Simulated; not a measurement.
# Cd2, r2SCAN: a self-consistent calculation at fixed positions

Program: an electronic-structure code (development build), plane waves with its own PAW datasets. The cell is a known structure type with other elements put in, at an estimated volume. It was generated, and needn't be a real material.

## Input

Lengths are in Å, energies in eV and positions fractional. Keys for the starting density, mixing and convergence are left out.

```yaml
crystal:
  lattice:
    - [1.60065, 2.772402, 0.0]
    - [-1.60065, 2.772402, 0.0]
    - [0.0, 0.0, 5.942611]
  atoms:
    - { symbol: Cd, position: [0.33333, 0.33334, 0.25] }
    - { symbol: Cd, position: [0.66666, 0.66667, 0.75] }
kpoints:
  mp_grid: { grid: [6, 6, 3], shift: [0.0, 0.0, 0.0] }
magnetization:
  spin_polarized: false
scf:
  occupations: { method: fermi_dirac }
  lower_state_search: "off"
hamiltonian:
  pseudopotentials: { kind: paw }
  xc: r2scan
basis:
  ecutwfc: 500
```

## Result

- Free energy: -16536.1534 eV per cell, -8268.0767 eV per atom (its zero depends on the PAW datasets)
- Energy extrapolated to zero smearing: -16536.1376 eV per cell
- Valence electrons: 40
- k-points at the start of the run: 14
- Spin: not polarised

Electrons near each atom are the smooth valence density's integral over a sphere (radii in Å: Cd 1.40). The spheres may overlap, only waves up to 11 Å⁻¹ are summed, and the values aren't ionic charges.

| Atom | Electrons |
|---|---|
| Cd 1 | 18.61 |
| Cd 2 | 18.61 |

Long-wave Fourier components of the smooth valence density, as its integral over the cell times exp(-iG·r), in electrons:

| h k l | d, Å | Re | Im |
|---|---|---|---|
| 0 0 2 | 2.971 | -26.8 | 0.00 |
| 1 0 0 | 2.772 | -12.7 | 0.00 |
| 0 1 0 | 2.772 | -12.7 | 0.00 |
| 1 1 0 | 2.772 | -12.7 | 0.00 |
| 0 1 1 | 2.512 | -20.3 | 0.00 |
| 0 1 -1 | 2.512 | 20.3 | 0.00 |
| 1 0 1 | 2.512 | -20.3 | 0.00 |
| 1 0 -1 | 2.512 | 20.3 | 0.00 |
| 1 1 1 | 2.512 | 20.3 | 0.00 |
| 1 1 -1 | 2.512 | -20.3 | 0.00 |
| 0 1 2 | 2.027 | 9.43 | 0.00 |
| 0 1 -2 | 2.027 | 9.43 | 0.00 |
| 1 0 2 | 2.027 | 9.43 | 0.00 |
| 1 0 -2 | 2.027 | 9.43 | 0.00 |

This state isn't known to be the ground state.
